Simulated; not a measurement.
# Ir8Th4, a composed functional: a self-consistent calculation at fixed positions

Program: an electronic-structure code (development build), plane waves with its own PAW datasets. The cell is disordered. It was generated, and needn't be a real material.

## Input

Lengths are in Å, energies in eV and positions fractional. Keys for the starting density, mixing and convergence are left out.

```yaml
crystal:
  lattice:
    - [7.084181, 0.046868, -1.30228]
    - [-0.07156, 6.542728, -0.055939]
    - [0.28401, -0.960291, 5.226924]
  atoms:
    - { symbol: Ir, position: [0.063701, 0.497579, 0.837094] }
    - { symbol: Ir, position: [0.731559, 0.563465, 0.73472] }
    - { symbol: Ir, position: [0.332148, 0.091222, 0.877462] }
    - { symbol: Ir, position: [0.641293, 0.315021, 0.995776] }
    - { symbol: Ir, position: [0.071674, 0.904363, 0.012629] }
    - { symbol: Ir, position: [0.955551, 0.403386, 0.223891] }
    - { symbol: Ir, position: [0.674164, 0.940742, 0.892593] }
    - { symbol: Ir, position: [0.763888, 0.705843, 0.346241] }
    - { symbol: Th, position: [0.283643, 0.219586, 0.399476] }
    - { symbol: Th, position: [0.72244, 0.140714, 0.474627] }
    - { symbol: Th, position: [0.419946, 0.667472, 0.018469] }
    - { symbol: Th, position: [0.175385, 0.759134, 0.485433] }
kpoints:
  mp_grid: { grid: [3, 3, 4], shift: [0.0, 0.5, 0.0] }
magnetization:
  spin_polarized: false
scf:
  occupations: { method: fermi_dirac }
  lower_state_search: "off"
hamiltonian:
  pseudopotentials: { kind: paw }
  xc: { exchange: { slater: 0.77, rpw86: 0.23 }, correlation: pbesol }
basis:
  ecutwfc: 420
```

## Result

- Free energy: -145172.7245 eV per cell, -12097.7270 eV per atom (its zero depends on the PAW datasets)
- Energy extrapolated to zero smearing: -145172.5280 eV per cell
- Valence electrons: 184
- k-points at the start of the run: 19
- Spin: not polarised

Electrons near each atom are the smooth valence density's integral over a sphere (radii in Å: Ir 1.40, Th 1.40). The spheres may overlap, only waves up to 11 Å⁻¹ are summed, and the values aren't ionic charges.

| Atom | Electrons |
|---|---|
| Ir 1 | 16.18 |
| Ir 2 | 16.36 |
| Ir 3 | 16.27 |
| Ir 4 | 16.48 |
| Ir 5 | 16.11 |
| Ir 6 | 16.34 |
| Ir 7 | 16.25 |
| Ir 8 | 16.19 |
| Th 9 | 8.79 |
| Th 10 | 8.76 |
| Th 11 | 8.92 |
| Th 12 | 8.85 |

Long-wave Fourier components of the smooth valence density, as its integral over the cell times exp(-iG·r), in electrons:

| h k l | d, Å | Re | Im |
|---|---|---|---|
| 1 0 0 | 7.143 | 10.2 | 21.1 |
| 0 1 0 | 6.423 | -8.68 | 4.58 |
| 0 0 1 | 5.182 | 35.2 | 10.8 |
| 1 -1 0 | 4.842 | -12.1 | -26.4 |
| 1 1 0 | 4.712 | -23.5 | -7.80 |
| 1 0 -1 | 4.478 | -6.80 | 8.79 |
| 0 1 -1 | 4.473 | 11.1 | -8.72 |
| 1 1 -1 | 3.959 | 13.6 | 8.34 |
| 1 0 1 | 3.958 | -2.12 | -15.9 |
| 0 1 1 | 3.702 | 6.73 | -2.37 |
| 1 -1 1 | 3.642 | -2.60 | -10.3 |
| 2 0 0 | 3.571 | -22.5 | -22.5 |
| 1 -1 -1 | 3.442 | -14.7 | -2.25 |
| 0 2 0 | 3.211 | 9.86 | 3.09 |

This state isn't known to be the ground state.
